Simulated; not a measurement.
# La2O6Ni2, r2SCAN +U: a self-consistent calculation at fixed positions

Program: an electronic-structure code (development build), plane waves with its own PAW datasets. The cell is a known structure type with other elements put in, at an estimated volume. It was generated, and needn't be a real material.

## Input

Lengths are in Å, energies in eV and positions fractional. Keys for the starting density, mixing and convergence are left out.

```yaml
crystal:
  lattice:
    - [3.72969136, 3.72969136, 0.0]
    - [3.72969136, -3.72969136, 0.0]
    - [0.0, 0.0, 3.72969136]
  atoms:
    - { symbol: La, position: [0.0, 0.5, 0.5], spin: 0.0 }
    - { symbol: La, position: [0.5, 0.0, 0.5], spin: 0.0 }
    - { symbol: O, position: [0.25, 0.25, 0.0], spin: 0.0 }
    - { symbol: O, position: [0.75, 0.75, 0.0], spin: 0.0 }
    - { symbol: O, position: [0.25, 0.75, 0.0], spin: 0.0 }
    - { symbol: O, position: [0.75, 0.25, 0.0], spin: 0.0 }
    - { symbol: O, position: [0.0, 0.0, 0.5], spin: 0.0 }
    - { symbol: O, position: [0.5, 0.5, 0.5], spin: 0.0 }
    - { symbol: Ni, position: [0.0, 0.0, 0.0], spin: 2.0 }
    - { symbol: Ni, position: [0.5, 0.5, 0.0], spin: -2.0 }
kpoints:
  mp_grid: { grid: [4, 4, 5], shift: [0.0, 0.0, 0.0] }
magnetization:
  spin_polarized: true
scf:
  occupations: { method: fermi_dirac }
hamiltonian:
  pseudopotentials: { kind: paw }
  xc: r2scan
  hubbard:
    projectors: atomic
    sites: [{ species: Ni, l: d, u: 6.79, j: 0.5 }]
basis:
  ecutwfc: 500
```

## Result

- Free energy: -27635.9527 eV per cell, -2763.5953 eV per atom (its zero depends on the PAW datasets)
- Energy extrapolated to zero smearing: -27635.9330 eV per cell
- Valence electrons: 94
- k-points at the start of the run: 18
- Spin: collinear
- Total spin moment of the cell: about -2.0 μB

Electrons near each atom are the smooth valence density's integral over a sphere (radii in Å: La 1.40, O 0.95, Ni 1.38). The spheres may overlap, only waves up to 11 Å⁻¹ are summed, and the values aren't ionic charges. The spin moments are the program's own, from other spheres that don't overlap.

| Atom | Electrons | Spin moment, μB |
|---|---|---|
| La 1 | 8.22 | -0.01 |
| La 2 | 8.22 | -0.01 |
| O 3 | 5.81 | 0.12 |
| O 4 | 5.81 | 0.12 |
| O 5 | 5.81 | 0.12 |
| O 6 | 5.81 | 0.12 |
| O 7 | 5.81 | 0.11 |
| O 8 | 5.81 | 0.11 |
| Ni 9 | 19.25 | -1.30 |
| Ni 10 | 19.25 | -1.30 |

Long-wave Fourier components of the smooth valence density, as its integral over the cell times exp(-iG·r), in electrons:

| h k l | d, Å | Re | Im |
|---|---|---|---|
| 1 -1 0 | 3.730 | 28.4 | 0.00 |
| 0 0 1 | 3.730 | 28.4 | 0.00 |
| 1 1 0 | 3.730 | 28.4 | 0.00 |
| 0 2 0 | 2.637 | 23.1 | 0.00 |
| 1 -1 1 | 2.637 | 23.1 | 0.00 |
| 1 -1 -1 | 2.637 | 23.1 | 0.00 |
| 1 1 1 | 2.637 | 23.1 | 0.00 |
| 1 1 -1 | 2.637 | 23.1 | 0.00 |
| 2 0 0 | 2.637 | 23.1 | 0.00 |
| 0 2 1 | 2.153 | -1.79 | 0.00 |
| 0 2 -1 | 2.153 | -1.79 | 0.00 |
| 2 0 1 | 2.153 | -1.79 | 0.00 |
| 2 0 -1 | 2.153 | -1.79 | 0.00 |
| 2 -2 0 | 1.865 | 38.1 | 0.00 |

This state isn't known to be the ground state.
